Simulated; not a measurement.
# Sc2PbMn3, r2SCAN: a self-consistent calculation at fixed positions

Program: an electronic-structure code (development build), plane waves with its own PAW datasets. The cell is a crystal's, with a point defect. It was generated, and needn't be a real material.

## Input

Lengths are in Å, energies in eV and positions fractional. Keys for the starting density, mixing and convergence are left out.

```yaml
crystal:
  lattice:
    - [-0.031978, 3.780668, 3.772526]
    - [3.753376, -0.012182, 3.75273]
    - [3.763905, 3.771401, -0.022712]
  atoms:
    - { symbol: Sc, position: [0.002147, 0.013507, 0.989516] }
    - { symbol: Sc, position: [0.262807, 0.203104, 0.254424] }
    - { symbol: Pb, position: [0.659326, 0.60087, 0.630486] }
    - { symbol: Mn, position: [0.140992, 0.627609, 0.610725] }
    - { symbol: Mn, position: [0.627457, 0.602784, 0.124013] }
    - { symbol: Mn, position: [0.617692, 0.138343, 0.618808] }
kpoints:
  mp_grid: { grid: [4, 4, 4], shift: [0.0, 0.0, 0.5] }
magnetization:
  spin_polarized: false
scf:
  occupations: { method: fermi_dirac }
  lower_state_search: "off"
hamiltonian:
  pseudopotentials: { kind: paw }
  xc: r2scan
basis:
  ecutwfc: 500
```

## Result

- Free energy: -27911.2367 eV per cell, -4651.8728 eV per atom (its zero depends on the PAW datasets)
- Energy extrapolated to zero smearing: -27911.1162 eV per cell
- Valence electrons: 81
- k-points at the start of the run: 32
- Spin: not polarised

Electrons near each atom are the smooth valence density's integral over a sphere (radii in Å: Sc 1.40, Pb 1.40, Mn 1.40). The spheres may overlap, only waves up to 11 Å⁻¹ are summed, and the values aren't ionic charges.

| Atom | Electrons |
|---|---|
| Sc 1 | 9.45 |
| Sc 2 | 9.44 |
| Pb 3 | 12.46 |
| Mn 4 | 14.49 |
| Mn 5 | 14.50 |
| Mn 6 | 14.50 |

Long-wave Fourier components of the smooth valence density, as its integral over the cell times exp(-iG·r), in electrons:

| h k l | d, Å | Re | Im |
|---|---|---|---|
| 1 0 0 | 4.385 | -7.98 | 8.00 |
| 0 0 1 | 4.370 | -8.86 | 7.50 |
| 0 1 0 | 4.354 | -8.24 | 4.43 |
| 1 1 1 | 4.335 | -11.1 | -13.2 |
| 1 0 1 | 3.782 | -1.03 | 4.13 |
| 0 1 1 | 3.774 | 1.02 | 0.42 |
| 1 1 0 | 3.774 | 2.85 | 0.27 |
| 1 0 -1 | 2.684 | 8.36 | 0.16 |
| 1 -1 0 | 2.679 | 7.43 | -5.98 |
| 0 1 -1 | 2.672 | 7.88 | 1.05 |
| 2 1 1 | 2.670 | 14.4 | 5.16 |
| 1 1 2 | 2.664 | 14.2 | 1.60 |
| 1 2 1 | 2.654 | 13.1 | 4.54 |
| 1 -1 -1 | 2.287 | 20.8 | 18.5 |

This state isn't known to be the ground state.
